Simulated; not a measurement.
# Ge2Mn2Ba, r2SCAN: a self-consistent calculation at fixed positions

Program: an electronic-structure code (development build), plane waves with its own PAW datasets. The cell is a known structure type with other elements put in, at an estimated volume. It was generated, and needn't be a real material.

## Input

Lengths are in Å, energies in eV and positions fractional. Keys for the starting density, mixing and convergence are left out.

```yaml
crystal:
  lattice:
    - [0.0, 4.392958, 0.0]
    - [4.392958, 0.0, 0.0]
    - [2.196479, 2.196479, -5.126716]
  atoms:
    - { symbol: Ge, position: [0.38, 0.38, 0.24] }
    - { symbol: Ge, position: [0.62, 0.62, 0.76] }
    - { symbol: Mn, position: [0.75, 0.25, 0.5] }
    - { symbol: Mn, position: [0.25, 0.75, 0.5] }
    - { symbol: Ba, position: [0.0, 0.0, 0.0] }
kpoints:
  mp_grid: { grid: [5, 5, 4], shift: [0.5, 0.5, 0.0] }
magnetization:
  spin_polarized: false
scf:
  occupations: { method: fermi_dirac }
  lower_state_search: "off"
hamiltonian:
  pseudopotentials: { kind: paw }
  xc: r2scan
basis:
  ecutwfc: 500
```

## Result

- Free energy: -22376.4663 eV per cell, -4475.2933 eV per atom (its zero depends on the PAW datasets)
- Energy extrapolated to zero smearing: -22376.3263 eV per cell
- Valence electrons: 68
- k-points at the start of the run: 33
- Spin: not polarised

Electrons near each atom are the smooth valence density's integral over a sphere (radii in Å: Ge 1.40, Mn 1.40, Ba 1.40). The spheres may overlap, only waves up to 11 Å⁻¹ are summed, and the values aren't ionic charges.

| Atom | Electrons |
|---|---|
| Ge 1 | 13.18 |
| Ge 2 | 13.18 |
| Mn 3 | 14.36 |
| Mn 4 | 14.36 |
| Ba 5 | 7.45 |

Long-wave Fourier components of the smooth valence density, as its integral over the cell times exp(-iG·r), in electrons:

| h k l | d, Å | Re | Im |
|---|---|---|---|
| 0 0 1 | 5.127 | -18.1 | 0.00 |
| 0 1 0 | 4.038 | -11.0 | 0.00 |
| 0 1 1 | 4.038 | -11.0 | 0.00 |
| 1 0 0 | 4.038 | -11.0 | 0.00 |
| 1 0 1 | 4.038 | -11.0 | 0.00 |
| 1 1 1 | 3.106 | 2.16 | 0.00 |
| 1 -1 0 | 3.106 | 2.16 | 0.00 |
| 0 1 2 | 2.697 | 14.4 | 0.00 |
| 0 1 -1 | 2.697 | 14.4 | 0.00 |
| 1 0 2 | 2.697 | 14.4 | 0.00 |
| 1 0 -1 | 2.697 | 14.4 | 0.00 |
| 1 1 0 | 2.657 | 22.9 | 0.00 |
| 1 1 2 | 2.657 | 22.9 | 0.00 |
| 1 -1 1 | 2.657 | 22.9 | 0.00 |

This state isn't known to be the ground state.
